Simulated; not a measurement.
# Dy3Tl3Au3, PBE: a self-consistent calculation at fixed positions

Program: an electronic-structure code (development build), plane waves with its own PAW datasets. The cell is a known structure type with other elements put in, then strained and with its atoms displaced. It was generated, and needn't be a real material.

## Input

Lengths are in Å, energies in eV and positions fractional. Keys for the starting density, mixing and convergence are left out.

```yaml
crystal:
  lattice:
    - [3.979554, 6.798767, -0.212542]
    - [-4.074449, 6.853555, -0.05855]
    - [-0.078178, -0.079459, 3.943209]
  atoms:
    - { symbol: Dy, position: [0.578698, 0.430274, 0.473317] }
    - { symbol: Dy, position: [0.434571, 0.99211, 0.500104] }
    - { symbol: Dy, position: [0.010289, 0.605066, 0.521552] }
    - { symbol: Tl, position: [0.259921, 0.789606, 0.044346] }
    - { symbol: Tl, position: [0.7355, 0.036195, 0.008227] }
    - { symbol: Tl, position: [0.955195, 0.258331, 0.998822] }
    - { symbol: Au, position: [0.992556, 0.015949, 0.489446] }
    - { symbol: Au, position: [0.34241, 0.309598, 0.015717] }
    - { symbol: Au, position: [0.628649, 0.680848, 0.972213] }
kpoints:
  mp_grid: { grid: [3, 3, 5], shift: [0.0, 0.0, 0.0] }
magnetization:
  spin_polarized: false
scf:
  occupations: { method: fermi_dirac }
  lower_state_search: "off"
hamiltonian:
  pseudopotentials: { kind: paw }
  xc: pbe
basis:
  ecutwfc: 420
```

## Result

- Free energy: -105589.6101 eV per cell, -11732.1789 eV per atom (its zero depends on the PAW datasets)
- Energy extrapolated to zero smearing: -105588.4033 eV per cell
- Valence electrons: 156
- k-points at the start of the run: 23
- Spin: not polarised

Electrons near each atom are the smooth valence density's integral over a sphere (radii in Å: Dy 1.40, Tl 1.40, Au 1.40). The spheres may overlap, only waves up to 11 Å⁻¹ are summed, and the values aren't ionic charges.

| Atom | Electrons |
|---|---|
| Dy 1 | 17.91 |
| Dy 2 | 17.93 |
| Dy 3 | 17.78 |
| Tl 4 | 11.49 |
| Tl 5 | 11.48 |
| Tl 6 | 11.45 |
| Au 7 | 18.07 |
| Au 8 | 17.88 |
| Au 9 | 17.96 |

Long-wave Fourier components of the smooth valence density, as its integral over the cell times exp(-iG·r), in electrons:

| h k l | d, Å | Re | Im |
|---|---|---|---|
| 0 1 0 | 6.978 | 4.37 | -0.77 |
| 1 0 0 | 6.887 | -9.36 | 2.16 |
| 1 1 0 | 6.822 | 4.26 | -3.27 |
| 1 -1 0 | 4.024 | 9.87 | -6.73 |
| 1 2 0 | 3.985 | 17.2 | -11.2 |
| 0 0 1 | 3.939 | -4.25 | -3.15 |
| 2 1 0 | 3.934 | 20.3 | 20.1 |
| 1 0 -1 | 3.502 | -8.44 | -2.21 |
| 0 2 0 | 3.489 | 13.2 | -3.90 |
| 1 1 -1 | 3.472 | -7.73 | 1.81 |
| 0 1 1 | 3.450 | -8.09 | -6.40 |
| 2 0 0 | 3.444 | 29.0 | 0.69 |
| 2 2 0 | 3.411 | 14.5 | -15.0 |
| 0 1 -1 | 3.410 | -1.25 | -3.08 |

This state isn't known to be the ground state.
